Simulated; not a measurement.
# MgC31, r2SCAN: a self-consistent calculation at fixed positions

Program: an electronic-structure code (development build), plane waves with its own PAW datasets. The cell is a crystal's, with a point defect. It was generated, and needn't be a real material.

## Input

Lengths are in Å, energies in eV and positions fractional. Keys for the starting density, mixing and convergence are left out.

```yaml
crystal:
  lattice:
    - [-3.57785918, 3.57785918, 3.57785918]
    - [3.57785918, -3.57785918, 3.57785918]
    - [3.57785918, 3.57785918, -3.57785918]
  atoms:
    - { symbol: Mg, position: [0.0, 0.0, 0.0] }
    - { symbol: C, position: [0.0, 0.25, 0.75] }
    - { symbol: C, position: [0.0, 0.5, 0.5] }
    - { symbol: C, position: [0.0, 0.75, 0.25] }
    - { symbol: C, position: [0.25, 0.0, 0.75] }
    - { symbol: C, position: [0.25, 0.25, 0.5] }
    - { symbol: C, position: [0.25, 0.5, 0.25] }
    - { symbol: C, position: [0.25, 0.75, 0.0] }
    - { symbol: C, position: [0.5, 0.0, 0.5] }
    - { symbol: C, position: [0.5, 0.25, 0.25] }
    - { symbol: C, position: [0.5, 0.5, 0.0] }
    - { symbol: C, position: [0.5, 0.75, 0.75] }
    - { symbol: C, position: [0.75, 0.0, 0.25] }
    - { symbol: C, position: [0.75, 0.25, 0.0] }
    - { symbol: C, position: [0.75, 0.5, 0.75] }
    - { symbol: C, position: [0.75, 0.75, 0.5] }
    - { symbol: C, position: [0.25, 0.25, 0.25], spin: 0.5 }
    - { symbol: C, position: [0.25, 0.5, 0.0] }
    - { symbol: C, position: [0.25, 0.75, 0.75] }
    - { symbol: C, position: [0.25, 0.0, 0.5] }
    - { symbol: C, position: [0.5, 0.25, 0.0] }
    - { symbol: C, position: [0.5, 0.5, 0.75] }
    - { symbol: C, position: [0.5, 0.75, 0.5] }
    - { symbol: C, position: [0.5, 0.0, 0.25] }
    - { symbol: C, position: [0.75, 0.25, 0.75] }
    - { symbol: C, position: [0.75, 0.5, 0.5] }
    - { symbol: C, position: [0.75, 0.75, 0.25] }
    - { symbol: C, position: [0.75, 0.0, 0.0], spin: 0.5 }
    - { symbol: C, position: [0.0, 0.25, 0.5] }
    - { symbol: C, position: [0.0, 0.5, 0.25] }
    - { symbol: C, position: [0.0, 0.75, 0.0], spin: 0.5 }
    - { symbol: C, position: [0.0, 0.0, 0.75], spin: 0.5 }
kpoints:
  mp_grid: { grid: [4, 4, 4], shift: [0.0, 0.0, 0.0] }
magnetization:
  spin_polarized: true
scf:
  occupations: { method: fermi_dirac }
hamiltonian:
  pseudopotentials: { kind: paw }
  xc: r2scan
basis:
  ecutwfc: 500
```

## Result

- Free energy: -9703.8966 eV per cell, -303.2468 eV per atom (its zero depends on the PAW datasets)
- Energy extrapolated to zero smearing: -9703.8410 eV per cell
- Valence electrons: 134
- k-points at the start of the run: 36 (the crystal's symmetry wasn't imposed)
- Spin: collinear
- Total spin moment of the cell: about 1.7 μB

Electrons near each atom are the smooth valence density's integral over a sphere (radii in Å: Mg 1.40, C 1.06). The spheres may overlap, only waves up to 11 Å⁻¹ are summed, and the values aren't ionic charges. The spin moments are the program's own, from other spheres that don't overlap.

| Atom | Electrons | Spin moment, μB |
|---|---|---|
| Mg 1 | 13.79 | 0.06 |
| C 2 | 4.68 | 0.00 |
| C 3 | 4.69 | 0.01 |
| C 4 | 4.68 | 0.00 |
| C 5 | 4.68 | 0.00 |
| C 6 | 4.68 | 0.00 |
| C 7 | 4.68 | 0.00 |
| C 8 | 4.68 | 0.00 |
| C 9 | 4.69 | 0.01 |
| C 10 | 4.68 | 0.00 |
| C 11 | 4.69 | 0.01 |
| C 12 | 4.68 | 0.00 |
| C 13 | 4.68 | 0.00 |
| C 14 | 4.68 | 0.00 |
| C 15 | 4.68 | 0.00 |
| C 16 | 4.68 | 0.00 |
| C 17 | 4.80 | 0.18 |
| C 18 | 4.68 | 0.02 |
| C 19 | 4.68 | 0.02 |
| C 20 | 4.68 | 0.02 |
| C 21 | 4.68 | 0.02 |
| C 22 | 4.68 | 0.02 |
| C 23 | 4.68 | 0.02 |
| C 24 | 4.68 | 0.02 |
| C 25 | 4.68 | 0.02 |
| C 26 | 4.68 | 0.02 |
| C 27 | 4.68 | 0.02 |
| C 28 | 4.80 | 0.18 |
| C 29 | 4.68 | 0.02 |
| C 30 | 4.68 | 0.02 |
| C 31 | 4.80 | 0.18 |
| C 32 | 4.80 | 0.18 |

Long-wave Fourier components of the smooth valence density, as its integral over the cell times exp(-iG·r), in electrons:

| h k l | d, Å | Re | Im |
|---|---|---|---|
| 1 0 -1 | 5.060 | 5.61 | 0.00 |
| 1 -1 0 | 5.060 | 5.61 | 0.00 |
| 0 0 1 | 5.060 | 5.61 | 0.00 |
| 0 1 0 | 5.060 | 5.61 | 0.00 |
| 0 1 -1 | 5.060 | 5.61 | 0.00 |
| 1 0 0 | 5.060 | 5.61 | 0.00 |
| 1 -1 -1 | 3.578 | 5.21 | 0.00 |
| 1 1 -1 | 3.578 | 5.21 | 0.00 |
| 1 -1 1 | 3.578 | 5.21 | 0.00 |
| 0 1 1 | 2.921 | 4.99 | 0.14 |
| 0 1 -2 | 2.921 | 4.99 | 0.14 |
| 1 0 -2 | 2.921 | 4.99 | 0.14 |
| 1 1 -2 | 2.921 | 4.99 | 0.14 |
| 1 -2 0 | 2.921 | 4.99 | 0.14 |

This state isn't known to be the ground state.
